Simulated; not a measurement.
# Mn2, revPBE: a self-consistent calculation at fixed positions

Program: an electronic-structure code (development build), plane waves with its own PAW datasets. The cell is a known structure type with other elements put in, at an estimated volume. It was generated, and needn't be a real material.

## Input

Lengths are in Å, energies in eV and positions fractional. Keys for the starting density, mixing and convergence are left out.

```yaml
crystal:
  lattice:
    - [2.68613039, 0.0, 0.0]
    - [0.0, 2.68613039, 0.0]
    - [0.0, 0.0, 3.79876203]
  atoms:
    - { symbol: Mn, position: [0.0, 0.0, 0.0], spin: 3.58, spin_axis: [0.0, 0.0, 1.0] }
    - { symbol: Mn, position: [0.5, 0.5, 0.5], spin: 3.58, spin_axis: [0.86603, 0.0, -0.5] }
kpoints:
  mp_grid: { grid: [7, 7, 5], shift: [0.5, 0.5, 0.0] }
magnetization:
  noncollinear: true
  spin_orbit: false
scf:
  occupations: { method: gaussian, width: 0.0406 }
hamiltonian:
  pseudopotentials: { kind: paw }
  xc: revpbe
basis:
  ecutwfc: 420
```

## Result

The moments were held by a constraint that the input above leaves out: spin_locking {"lock_directions": true}.

- Free energy: -7803.9183 eV per cell, -3901.9591 eV per atom (its zero depends on the PAW datasets)
- Energy extrapolated to zero smearing: -7803.9174 eV per cell
- Valence electrons: 30
- k-points at the start of the run: 30
- Spin: spinor wavefunctions
- Total spin moment of the cell: about (2.4, 0.0, 1.4) μB

Electrons near each atom are the smooth valence density's integral over a sphere (radii in Å: Mn 1.40). The spheres may overlap, only waves up to 11 Å⁻¹ are summed, and the values aren't ionic charges. The spin moments are the program's own, under a smooth weight round each atom that overlaps its neighbours', so an atom can show some of a neighbour's spin and they needn't add up to the total.

| Atom | Electrons | Spin moment (x, y, z), μB |
|---|---|---|
| Mn 1 | 14.52 | 0.03, 0.00, 2.54 |
| Mn 2 | 14.52 | 2.22, 0.00, -1.25 |

Long-wave Fourier components of the smooth valence density, as its integral over the cell times exp(-iG·r), in electrons:

| h k l | d, Å | Re | Im |
|---|---|---|---|
| 0 1 1 | 2.193 | 16.3 | 0.00 |
| 0 1 -1 | 2.193 | 16.3 | 0.00 |
| 1 0 1 | 2.193 | 16.3 | 0.00 |
| 1 0 -1 | 2.193 | 16.3 | 0.00 |
| 0 0 2 | 1.899 | 14.1 | 0.00 |
| 1 1 0 | 1.899 | 14.1 | 0.00 |
| 1 -1 0 | 1.899 | 14.1 | 0.00 |
| 1 1 2 | 1.343 | 8.69 | 0.00 |
| 1 1 -2 | 1.343 | 8.69 | 0.00 |
| 1 -1 2 | 1.343 | 8.69 | 0.00 |
| 1 -1 -2 | 1.343 | 8.69 | 0.00 |
| 0 2 0 | 1.343 | 8.63 | 0.00 |
| 2 0 0 | 1.343 | 8.63 | 0.00 |
| 0 1 3 | 1.145 | 6.06 | 0.00 |
